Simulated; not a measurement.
# Rb2InNaF6, a composed functional: a self-consistent calculation at fixed positions

Program: an electronic-structure code (development build), plane waves with its own PAW datasets. The cell is a known structure type with other elements put in, then strained and with its atoms displaced. It was generated, and needn't be a real material.

## Input

Lengths are in Å, energies in eV and positions fractional. Keys for the starting density, mixing and convergence are left out.

```yaml
crystal:
  lattice:
    - [0.022829, 4.397442, 4.387523]
    - [4.437828, 0.009341, 4.401011]
    - [4.435376, 4.408478, 0.011793]
  atoms:
    - { symbol: Rb, position: [0.2356, 0.262562, 0.240747] }
    - { symbol: Rb, position: [0.749817, 0.744744, 0.743748] }
    - { symbol: In, position: [0.964323, 0.989108, 0.040402] }
    - { symbol: Na, position: [0.514235, 0.506005, 0.503178] }
    - { symbol: F, position: [0.772418, 0.224327, 0.228503] }
    - { symbol: F, position: [0.222267, 0.804963, 0.224848] }
    - { symbol: F, position: [0.276841, 0.757632, 0.763015] }
    - { symbol: F, position: [0.754689, 0.239486, 0.767297] }
    - { symbol: F, position: [0.210298, 0.223308, 0.783307] }
    - { symbol: F, position: [0.761697, 0.765291, 0.221184] }
kpoints:
  mp_grid: { grid: [4, 4, 4], shift: [0.0, 0.0, 0.0] }
magnetization:
  spin_polarized: false
scf:
  occupations: { method: cold, width: 0.06 }
  lower_state_search: "off"
hamiltonian:
  pseudopotentials: { kind: paw }
  xc: { exchange: { slater: 0.55, pbe: 0.45 }, correlation: lyp }
basis:
  ecutwfc: 420
```

## Result

- Free energy: -18124.7069 eV per cell, -1812.4707 eV per atom (its zero depends on the PAW datasets)
- Energy extrapolated to zero smearing: -18124.7069 eV per cell
- Valence electrons: 82
- k-points at the start of the run: 36
- Spin: not polarised

Electrons near each atom are the smooth valence density's integral over a sphere (radii in Å: Rb 1.40, In 1.40, Na 1.40, F 0.96). The spheres may overlap, only waves up to 11 Å⁻¹ are summed, and the values aren't ionic charges.

| Atom | Electrons |
|---|---|
| Rb 1 | 7.42 |
| Rb 2 | 7.43 |
| In 3 | 12.20 |
| Na 4 | 8.38 |
| F 5 | 6.74 |
| F 6 | 6.70 |
| F 7 | 6.65 |
| F 8 | 6.67 |
| F 9 | 6.67 |
| F 10 | 6.74 |

Long-wave Fourier components of the smooth valence density, as its integral over the cell times exp(-iG·r), in electrons:

| h k l | d, Å | Re | Im |
|---|---|---|---|
| 1 1 1 | 5.102 | 7.09 | 1.45 |
| 0 1 0 | 5.088 | 7.37 | 0.73 |
| 0 0 1 | 5.084 | 7.87 | -2.17 |
| 1 0 0 | 5.067 | 5.95 | 3.15 |
| 0 1 1 | 4.425 | 17.8 | -4.73 |
| 1 0 1 | 4.398 | 18.0 | -4.12 |
| 1 1 0 | 4.388 | 17.8 | -2.11 |
| 1 1 2 | 3.127 | 12.3 | 0.02 |
| 1 2 1 | 3.125 | 12.4 | -3.45 |
| 1 -1 0 | 3.112 | 12.8 | 2.13 |
| 0 1 -1 | 3.107 | 12.8 | 3.24 |
| 1 0 -1 | 3.107 | 12.0 | 4.54 |
| 2 1 1 | 3.106 | 11.5 | -3.51 |
| 1 2 2 | 2.672 | -4.29 | 0.35 |

This state isn't known to be the ground state.
